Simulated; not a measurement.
# Sr2N4C2, a composed functional: a self-consistent calculation at fixed positions

Program: an electronic-structure code (development build), plane waves with its own PAW datasets. The cell is strained, with displaced atoms. It was generated, and needn't be a real material.

## Input

Lengths are in Å, energies in eV and positions fractional. Keys for the starting density, mixing and convergence are left out.

```yaml
crystal:
  lattice:
    - [4.049519, 2.248019, -4.963271]
    - [-2.013142, 3.469953, 0.054059]
    - [1.995392, 1.2251, 4.986272]
  atoms:
    - { symbol: Sr, position: [0.488434, 0.025788, 0.991623] }
    - { symbol: Sr, position: [0.993075, 0.512573, 0.484354] }
    - { symbol: "N", position: [0.416064, 0.509041, 0.661227] }
    - { symbol: "N", position: [0.914084, 0.0082, 0.152932] }
    - { symbol: "N", position: [0.075938, 0.010558, 0.82827] }
    - { symbol: "N", position: [0.582959, 0.508953, 0.341671] }
    - { symbol: C, position: [0.999847, 0.999719, 0.995817] }
    - { symbol: C, position: [0.508034, 0.49137, 0.515725] }
kpoints:
  mp_grid: { grid: [3, 5, 4], shift: [0.5, 0.5, 0.5] }
magnetization:
  spin_polarized: false
scf:
  occupations: { method: fermi_dirac }
  lower_state_search: "off"
hamiltonian:
  pseudopotentials: { kind: paw }
  xc: { exchange: rpw86, correlation: lyp }
basis:
  ecutwfc: 420
```

## Result

- Free energy: -9235.4595 eV per cell, -1154.4324 eV per atom (its zero depends on the PAW datasets)
- Energy extrapolated to zero smearing: -9235.4595 eV per cell
- Valence electrons: 48
- k-points at the start of the run: 30
- Spin: not polarised

Electrons near each atom are the smooth valence density's integral over a sphere (radii in Å: Sr 1.40, N 1.02, C 1.06). The spheres may overlap, only waves up to 11 Å⁻¹ are summed, and the values aren't ionic charges.

| Atom | Electrons |
|---|---|
| Sr 1 | 8.04 |
| Sr 2 | 8.04 |
| N 3 | 5.44 |
| N 4 | 5.39 |
| N 5 | 5.38 |
| N 6 | 5.32 |
| C 7 | 5.37 |
| C 8 | 5.35 |

Long-wave Fourier components of the smooth valence density, as the integral over the cell of the density times exp(-iG·r), in electrons:

| h k l | d, Å | Re | Im |
|---|---|---|---|
| 1 0 0 | 6.301 | 0.10 | 0.20 |
| 0 0 1 | 5.113 | -0.10 | 0.38 |
| 1 0 -1 | 4.977 | -7.44 | 0.28 |
| 0 1 0 | 4.011 | -0.06 | -0.67 |
| 1 -1 0 | 3.407 | 7.84 | -1.12 |
| 1 0 1 | 3.400 | 7.87 | -1.15 |
| 1 1 0 | 3.360 | 7.61 | 0.14 |
| 2 0 -1 | 3.282 | 0.08 | 0.54 |
| 0 1 1 | 3.179 | 22.3 | -0.75 |
| 1 -1 -1 | 3.165 | 0.14 | -0.84 |
| 2 0 0 | 3.150 | 21.8 | 1.19 |
| 0 1 -1 | 3.132 | 21.7 | -2.24 |
| 1 1 -1 | 3.082 | -0.04 | -0.25 |
| 1 0 -2 | 2.752 | -0.07 | -0.29 |

This state isn't known to be the ground state.
